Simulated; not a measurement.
# Br2Pr2O2, a composed functional: a self-consistent calculation at fixed positions

Program: an electronic-structure code (development build), plane waves with its own PAW datasets. The cell is a known structure type with other elements put in, at an estimated volume. It was generated, and needn't be a real material.

## Input

Lengths are in Å, energies in eV and positions fractional. Keys for the starting density, mixing and convergence are left out.

```yaml
crystal:
  lattice:
    - [3.910193, 0.0, 0.0]
    - [0.0, 3.910193, 0.0]
    - [0.0, 0.0, 8.584509]
  atoms:
    - { symbol: Br, position: [0.0, 0.5, 0.67] }
    - { symbol: Br, position: [0.5, 0.0, 0.33] }
    - { symbol: Pr, position: [0.0, 0.5, 0.133], spin: 2.0 }
    - { symbol: Pr, position: [0.5, 0.0, 0.867], spin: 2.0 }
    - { symbol: O, position: [0.0, 0.0, 0.0] }
    - { symbol: O, position: [0.5, 0.5, 0.0] }
kpoints:
  mp_grid: { grid: [3, 3, 1], shift: [0, 0, 0] }
magnetization:
  spin_polarized: true
scf:
  occupations: { method: fermi_dirac, width: 0.0204 }
hamiltonian:
  pseudopotentials: { kind: paw }
  xc: { preset: r2scan0, exx: 0.338 }
basis:
  ecutwfc: 500
```

## Result

The hybrid ran on the mesh above. Its free energy and density were then corrected to a 5×5×2 mesh, by adding the change that an r2SCAN run showed between the two meshes.

- Free energy: -20629.2723 eV per cell, -3438.2121 eV per atom (its zero depends on the PAW datasets)
- Valence electrons: 52
- k-points at the start of the run: 3
- Spin: collinear
- Total spin moment of the cell: about 4.0 μB

Electrons near each atom are the smooth valence density's integral over a sphere (radii in Å: Br 1.40, Pr 1.40, O 0.95). The spheres may overlap, only waves up to 11 Å⁻¹ are summed, and the values aren't ionic charges. The spin moments are the program's own, from other spheres that don't overlap.

| Atom | Electrons | Spin moment, μB |
|---|---|---|
| Br 1 | 6.14 | -0.01 |
| Br 2 | 6.14 | -0.01 |
| Pr 3 | 10.49 | 1.90 |
| Pr 4 | 10.49 | 1.90 |
| O 5 | 5.87 | -0.02 |
| O 6 | 5.87 | -0.02 |

Long-wave Fourier components of the smooth valence density, as its integral over the cell times exp(-iG·r), in electrons:

| h k l | d, Å | Re | Im |
|---|---|---|---|
| 0 0 1 | 8.585 | 20.9 | 0.00 |
| 0 0 2 | 4.292 | 4.25 | 0.00 |
| 0 1 1 | 3.558 | 0.00 | 3.49 |
| 0 1 -1 | 3.558 | 0.00 | -3.49 |
| 1 0 1 | 3.558 | 0.00 | -3.49 |
| 1 0 -1 | 3.558 | 0.00 | 3.49 |
| 0 1 2 | 2.891 | 0.00 | 15.1 |
| 0 1 -2 | 2.891 | 0.00 | -15.1 |
| 1 0 2 | 2.891 | 0.00 | -15.1 |
| 1 0 -2 | 2.891 | 0.00 | 15.1 |
| 0 0 3 | 2.861 | 5.62 | 0.00 |
| 1 1 0 | 2.765 | -6.06 | 0.00 |
| 1 -1 0 | 2.765 | -6.06 | 0.00 |
| 1 1 1 | 2.632 | 4.25 | 0.00 |

This state isn't known to be the ground state. A hybrid can settle in a wrong state on a partly filled d or f shell, so these values are doubtful.
